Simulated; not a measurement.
# PbAuYYb2Mn4Sb4, PBE: a self-consistent calculation at fixed positions

Program: an electronic-structure code (development build), plane waves with its own PAW datasets. The cell is a stack of two films. It was generated, and needn't be a real material.

## Input

Lengths are in Å, energies in eV and positions fractional. Keys for the starting density, mixing and convergence are left out.

```yaml
crystal:
  lattice:
    - [4.648985, -0.02444, 0.07573]
    - [1.23219, -7.810673, -0.152841]
    - [0.167206, 0.230243, 10.406759]
  atoms:
    - { symbol: Pb, position: [0.855708, 0.075327, 0.052293] }
    - { symbol: Au, position: [0.671446, 0.433629, 0.10211] }
    - { symbol: "Y", position: [0.466942, 0.804036, 0.162858] }
    - { symbol: Yb, position: [0.733425, 0.079194, 0.308427] }
    - { symbol: Yb, position: [0.251918, 0.081687, 0.645719] }
    - { symbol: Mn, position: [0.268473, 0.687247, 0.426492] }
    - { symbol: Mn, position: [0.735672, 0.705555, 0.786838] }
    - { symbol: Mn, position: [0.730923, 0.454072, 0.534523] }
    - { symbol: Mn, position: [0.231041, 0.46175, 0.890542] }
    - { symbol: Sb, position: [0.216158, 0.332724, 0.412794] }
    - { symbol: Sb, position: [0.76315, 0.324913, 0.77027] }
    - { symbol: Sb, position: [0.792733, 0.79941, 0.533101] }
    - { symbol: Sb, position: [0.23694, 0.811171, 0.897764] }
kpoints:
  mp_grid: { grid: [4, 3, 2], shift: [0.5, 0.0, 0.0] }
magnetization:
  spin_polarized: false
scf:
  occupations: { method: fermi_dirac }
  lower_state_search: "off"
hamiltonian:
  pseudopotentials: { kind: paw }
  xc: pbe
basis:
  ecutwfc: 420
```

## Result

- Free energy: -98019.6843 eV per cell, -7539.9757 eV per atom (its zero depends on the PAW datasets)
- Energy extrapolated to zero smearing: -98019.1622 eV per cell
- Valence electrons: 212
- k-points at the start of the run: 12
- Spin: not polarised

Electrons near each atom are the smooth valence density's integral over a sphere (radii in Å: Pb 1.40, Au 1.40, Y 1.40, Yb 1.40, Mn 1.40, Sb 1.40). The spheres may overlap, only waves up to 11 Å⁻¹ are summed, and the values aren't ionic charges.

| Atom | Electrons |
|---|---|
| Pb 1 | 12.12 |
| Au 2 | 17.71 |
| Y 3 | 8.83 |
| Yb 4 | 22.10 |
| Yb 5 | 21.94 |
| Mn 6 | 14.18 |
| Mn 7 | 14.11 |
| Mn 8 | 14.17 |
| Mn 9 | 13.97 |
| Sb 10 | 13.14 |
| Sb 11 | 13.12 |
| Sb 12 | 13.20 |
| Sb 13 | 13.21 |

Long-wave Fourier components of the smooth valence density, as its integral over the cell times exp(-iG·r), in electrons:

| h k l | d, Å | Re | Im |
|---|---|---|---|
| 0 0 1 | 10.395 | -15.4 | 11.0 |
| 0 1 0 | 7.798 | -2.97 | -4.61 |
| 0 1 -1 | 6.375 | 0.50 | 13.4 |
| 0 1 1 | 6.109 | -16.2 | -8.15 |
| 0 0 2 | 5.197 | 7.94 | 8.91 |
| 1 0 0 | 4.586 | -5.69 | 19.8 |
| 0 1 -2 | 4.416 | -8.05 | 26.8 |
| 1 1 0 | 4.267 | 18.6 | -11.4 |
| 1 0 1 | 4.257 | 14.5 | 16.6 |
| 0 1 2 | 4.239 | -33.9 | -3.60 |
| 1 0 -1 | 4.136 | -20.6 | -5.21 |
| 1 1 1 | 3.964 | 54.6 | -21.3 |
| 1 1 -1 | 3.931 | -2.25 | 22.3 |
| 0 2 0 | 3.899 | 3.58 | 4.26 |

This state isn't known to be the ground state.
